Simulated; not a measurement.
# Pd4As4S4, PBEsol: a self-consistent calculation at fixed positions

Program: an electronic-structure code (development build), plane waves with its own PAW datasets. The cell is strained, with displaced atoms. It was generated, and needn't be a real material.

## Input

Lengths are in Å, energies in eV and positions fractional. Keys for the starting density, mixing and convergence are left out.

```yaml
crystal:
  lattice:
    - [6.022171, -0.009424, -0.049193]
    - [-0.009424, 5.923611, -0.036599]
    - [-0.049193, -0.036599, 5.964106]
  atoms:
    - { symbol: Pd, position: [0.010358, 0.982782, 0.997614] }
    - { symbol: Pd, position: [0.489231, 0.96242, 0.508944] }
    - { symbol: Pd, position: [0.513906, 0.508756, 0.970462] }
    - { symbol: Pd, position: [0.014721, 0.495626, 0.471362] }
    - { symbol: As, position: [0.610935, 0.623019, 0.623347] }
    - { symbol: As, position: [0.884747, 0.37907, 0.100596] }
    - { symbol: As, position: [0.108878, 0.889391, 0.380143] }
    - { symbol: As, position: [0.408806, 0.113291, 0.884131] }
    - { symbol: S, position: [0.381265, 0.393006, 0.403234] }
    - { symbol: S, position: [0.08843, 0.591175, 0.8619] }
    - { symbol: S, position: [0.887993, 0.116183, 0.601287] }
    - { symbol: S, position: [0.615556, 0.8959, 0.129863] }
kpoints:
  mp_grid: { grid: [3, 3, 3], shift: [0.0, 0.0, 0.0] }
magnetization:
  spin_polarized: false
scf:
  occupations: { method: tetrahedron }
  lower_state_search: "off"
hamiltonian:
  pseudopotentials: { kind: paw }
  xc: pbesol
basis:
  ecutwfc: 420
```

## Result

- Free energy: -50422.0919 eV per cell, -4201.8410 eV per atom (its zero depends on the PAW datasets)
- Valence electrons: 156
- k-points at the start of the run: 14
- Spin: not polarised

Electrons near each atom are the smooth valence density's integral over a sphere (radii in Å: Pd 1.40, As 1.40, S 1.32). The spheres may overlap, only waves up to 11 Å⁻¹ are summed, and the values aren't ionic charges.

| Atom | Electrons |
|---|---|
| Pd 1 | 17.39 |
| Pd 2 | 17.60 |
| Pd 3 | 17.49 |
| Pd 4 | 17.55 |
| As 5 | 14.39 |
| As 6 | 14.16 |
| As 7 | 14.20 |
| As 8 | 14.08 |
| S 9 | 5.34 |
| S 10 | 5.37 |
| S 11 | 5.31 |
| S 12 | 5.35 |

Long-wave Fourier components of the smooth valence density, as its integral over the cell times exp(-iG·r), in electrons:

| h k l | d, Å | Re | Im |
|---|---|---|---|
| 1 0 0 | 6.021 | -0.48 | 0.02 |
| 0 0 1 | 5.963 | 0.06 | 2.70 |
| 0 1 0 | 5.923 | 0.19 | 5.16 |
| 1 0 -1 | 4.272 | 1.65 | 27.2 |
| 1 -1 0 | 4.230 | -1.21 | -12.8 |
| 0 1 -1 | 4.229 | 0.16 | -16.1 |
| 1 1 0 | 4.216 | -0.21 | -19.2 |
| 1 0 1 | 4.203 | -1.33 | -17.7 |
| 0 1 1 | 4.177 | -0.70 | -19.0 |
| 1 1 -1 | 3.476 | 25.9 | 7.54 |
| 1 -1 -1 | 3.454 | 24.6 | -18.3 |
| 1 -1 1 | 3.446 | 24.8 | 3.95 |
| 1 1 1 | 3.410 | 27.2 | -4.98 |
| 2 0 0 | 3.011 | 57.1 | -4.47 |

This state isn't known to be the ground state.
